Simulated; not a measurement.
# KAg2PS4, r2SCAN +U: a self-consistent calculation at fixed positions

Program: an electronic-structure code (development build), plane waves with its own PAW datasets. The cell is strained, with displaced atoms. It was generated, and needn't be a real material.

## Input

Lengths are in Å, energies in eV and positions fractional. Keys for the starting density, mixing and convergence are left out.

```yaml
crystal:
  lattice:
    - [-3.276908, 3.228298, 3.966293]
    - [3.287502, -3.301774, 4.034698]
    - [3.24162, 3.266485, -4.026078]
  atoms:
    - { symbol: K, position: [0.503748, 0.502911, 0.0028] }
    - { symbol: Ag, position: [0.762902, 0.275134, 0.512125] }
    - { symbol: Ag, position: [0.244647, 0.763621, 0.495635] }
    - { symbol: P, position: [0.991971, 0.997021, 0.989353] }
    - { symbol: S, position: [0.338054, 0.329032, 0.376949] }
    - { symbol: S, position: [0.66945, 0.032315, 0.986153] }
    - { symbol: S, position: [0.952219, 0.972068, 0.636729] }
    - { symbol: S, position: [0.047542, 0.671124, 0.003695] }
kpoints:
  mp_grid: { grid: [4, 4, 4], shift: [0.5, 0.0, 0.5] }
magnetization:
  spin_polarized: false
scf:
  occupations: { method: gaussian, width: 0.14 }
  lower_state_search: "off"
hamiltonian:
  pseudopotentials: { kind: paw }
  xc: r2scan
  hubbard:
    projectors: all-electron-ortho-atomic
    sites: [{ species: P, l: p, u_eff: 7.27 }]
basis:
  ecutwfc: 500
```

## Result

- Free energy: -21131.8338 eV per cell, -2641.4792 eV per atom (its zero depends on the PAW datasets)
- Energy extrapolated to zero smearing: -21131.8338 eV per cell
- Valence electrons: 76
- k-points at the start of the run: 32
- Spin: not polarised

Electrons near each atom are the smooth valence density's integral over a sphere (radii in Å: K 1.40, Ag 1.40, P 1.39, S 1.32). The spheres may overlap, only waves up to 11 Å⁻¹ are summed, and the values aren't ionic charges.

| Atom | Electrons |
|---|---|
| K 1 | 7.86 |
| Ag 2 | 18.12 |
| Ag 3 | 18.09 |
| P 4 | 5.54 |
| S 5 | 5.48 |
| S 6 | 5.60 |
| S 7 | 5.60 |
| S 8 | 5.54 |

Eigenvalues of the Hubbard occupation matrices (for one spin):

- P 4 3p: 0.45 0.46 0.47

Long-wave Fourier components of the smooth valence density, as the integral over the cell of the density times exp(-iG·r), in electrons:

| h k l | d, Å | Re | Im |
|---|---|---|---|
| 0 1 -1 | 5.088 | -0.13 | -0.01 |
| 0 1 0 | 5.064 | -0.33 | 0.20 |
| 1 0 -1 | 5.052 | 1.21 | -0.16 |
| 1 0 0 | 4.997 | 2.15 | 0.38 |
| 1 -1 0 | 4.629 | -18.9 | -2.48 |
| 0 0 1 | 4.579 | -19.0 | 1.36 |
| 1 1 -1 | 4.000 | -24.1 | 3.47 |
| 1 -1 -1 | 3.264 | 26.4 | 3.30 |
| 1 -1 1 | 3.247 | 25.1 | 2.13 |
| 0 2 -1 | 3.049 | 31.2 | -14.5 |
| 1 1 -2 | 3.029 | 31.7 | 6.19 |
| 2 0 -1 | 3.005 | 31.4 | -9.32 |
| 1 1 0 | 2.996 | 31.2 | 4.82 |
| 1 -2 0 | 2.760 | -4.10 | 5.62 |

This state isn't known to be the ground state.
